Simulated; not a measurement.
# Rh4Si4, a composed functional: a self-consistent calculation at fixed positions

Program: an electronic-structure code (development build), plane waves with its own PAW datasets. The cell is a crystal's, with a point defect. It was generated, and needn't be a real material.

## Input

Lengths are in Å, energies in eV and positions fractional. Keys for the starting density, mixing and convergence are left out.

```yaml
crystal:
  lattice:
    - [4.665381, -0.011164, -0.009726]
    - [-0.011116, 4.650596, 0.018129]
    - [2.194582, 0.01448, 5.048664]
  atoms:
    - { symbol: Rh, position: [0.196833, 0.85748, 0.087124] }
    - { symbol: Rh, position: [0.297122, 0.332372, 0.395227] }
    - { symbol: Rh, position: [0.781334, 0.152402, 0.923445] }
    - { symbol: Si, position: [0.703043, 0.65169, 0.624725] }
    - { symbol: Si, position: [0.190665, 0.842852, 0.630427] }
    - { symbol: Si, position: [0.289123, 0.349847, 0.902336] }
    - { symbol: Si, position: [0.807259, 0.139971, 0.387085] }
    - { symbol: Rh, position: [0.697737, 0.638919, 0.089786] }
kpoints:
  mp_grid: { grid: [4, 4, 4], shift: [0.0, 0.5, 0.5] }
magnetization:
  spin_polarized: false
scf:
  occupations: { method: fermi_dirac, width: 0.0119 }
  lower_state_search: "off"
hamiltonian:
  pseudopotentials: { kind: paw }
  xc:
    exchange: { pbe: { weight: 1.0, kappa: 0.55, mu: 0.1476 } }
    correlation: lyp
basis:
  ecutwfc: 420
```

## Result

- Free energy: -27864.0625 eV per cell, -3483.0078 eV per atom (its zero depends on the PAW datasets)
- Energy extrapolated to zero smearing: -27864.0611 eV per cell
- Valence electrons: 84
- k-points at the start of the run: 32
- Spin: not polarised

Electrons near each atom are the smooth valence density's integral over a sphere (radii in Å: Rh 1.40, Si 1.40). The spheres may overlap, only waves up to 11 Å⁻¹ are summed, and the values aren't ionic charges.

| Atom | Electrons |
|---|---|
| Rh 1 | 16.66 |
| Rh 2 | 16.53 |
| Rh 3 | 16.67 |
| Si 4 | 3.57 |
| Si 5 | 3.61 |
| Si 6 | 3.70 |
| Si 7 | 3.67 |
| Rh 8 | 16.71 |

Long-wave Fourier components of the smooth valence density, as its integral over the cell times exp(-iG·r), in electrons:

| h k l | d, Å | Re | Im |
|---|---|---|---|
| 0 0 1 | 5.053 | 22.3 | -13.7 |
| 0 1 0 | 4.651 | 0.96 | -1.76 |
| 1 0 0 | 4.282 | -0.81 | 0.34 |
| 1 0 1 | 4.188 | -6.75 | 21.2 |
| 0 1 1 | 3.435 | 15.2 | 19.1 |
| 0 1 -1 | 3.409 | 3.15 | 7.50 |
| 1 -1 0 | 3.162 | 8.72 | -2.84 |
| 1 1 0 | 3.139 | 8.06 | -0.56 |
| 1 -1 1 | 3.113 | -18.4 | -17.0 |
| 1 1 1 | 3.111 | 13.7 | -6.15 |
| 1 0 -1 | 2.770 | 13.0 | 12.5 |
| 1 0 2 | 2.693 | 1.80 | 1.58 |
| 0 0 2 | 2.527 | 15.8 | 0.02 |
| 1 -1 -1 | 2.389 | -1.98 | 4.57 |

This state isn't known to be the ground state.
